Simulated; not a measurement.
# Rh2S4, r2SCAN0: a self-consistent calculation at fixed positions

Program: an electronic-structure code (development build), plane waves with its own PAW datasets. The cell is a known structure type with other elements put in, at an estimated volume. It was generated, and needn't be a real material.

## Input

Lengths are in Å, energies in eV and positions fractional. Keys for the starting density, mixing and convergence are left out.

```yaml
crystal:
  lattice:
    - [4.88465, 0.0, 0.0]
    - [0.0, 6.022774, 0.0]
    - [0.0, 0.0, 3.64889]
  atoms:
    - { symbol: Rh, position: [0.0, 0.0, 0.0], spin: 1.0 }
    - { symbol: Rh, position: [0.5, 0.5, 0.5], spin: 1.0 }
    - { symbol: S, position: [0.176, 0.387, 0.0] }
    - { symbol: S, position: [0.824, 0.613, 0.0] }
    - { symbol: S, position: [0.676, 0.113, 0.5] }
    - { symbol: S, position: [0.324, 0.887, 0.5] }
kpoints:
  mp_grid: { grid: [4, 3, 5], shift: [0, 0, 0] }
magnetization:
  spin_polarized: true
scf:
  occupations: { method: fermi_dirac }
hamiltonian:
  pseudopotentials: { kind: paw }
  xc: r2scan0
basis:
  ecutwfc: 500
```

## Result

- Free energy: -16452.2892 eV per cell, -2742.0482 eV per atom (its zero depends on the PAW datasets)
- Energy extrapolated to zero smearing: -16452.2813 eV per cell
- Valence electrons: 58
- k-points at the start of the run: 18
- Spin: collinear
- Total spin moment of the cell: about 2.0 μB

Electrons near each atom are the smooth valence density's integral over a sphere (radii in Å: Rh 1.40, S 1.32). The spheres may overlap, only waves up to 11 Å⁻¹ are summed, and the values aren't ionic charges. The spin moments are the program's own, from other spheres that don't overlap.

| Atom | Electrons | Spin moment, μB |
|---|---|---|
| Rh 1 | 16.19 | 0.92 |
| Rh 2 | 16.19 | 0.92 |
| S 3 | 5.36 | 0.01 |
| S 4 | 5.36 | 0.01 |
| S 5 | 5.36 | 0.01 |
| S 6 | 5.36 | 0.01 |

Long-wave Fourier components of the smooth valence density, as the integral over the cell of the density times exp(-iG·r), in electrons:

| h k l | d, Å | Re | Im |
|---|---|---|---|
| 1 1 0 | 3.794 | 20.4 | 0.00 |
| 1 -1 0 | 3.794 | 20.4 | 0.00 |
| 0 1 1 | 3.121 | 13.9 | 0.00 |
| 0 1 -1 | 3.121 | 13.9 | 0.00 |
| 0 2 0 | 3.011 | 23.0 | 0.00 |
| 1 0 1 | 2.923 | 25.2 | 0.00 |
| 1 0 -1 | 2.923 | 25.2 | 0.00 |
| 1 1 1 | 2.630 | -4.42 | 0.00 |
| 1 1 -1 | 2.630 | -4.42 | 0.00 |
| 1 -1 1 | 2.630 | 4.42 | 0.00 |
| 1 -1 -1 | 2.630 | 4.42 | 0.00 |
| 1 2 0 | 2.563 | 6.57 | 0.00 |
| 1 -2 0 | 2.563 | -6.57 | 0.00 |
| 2 0 0 | 2.442 | 13.4 | 0.00 |

This state isn't known to be the ground state.
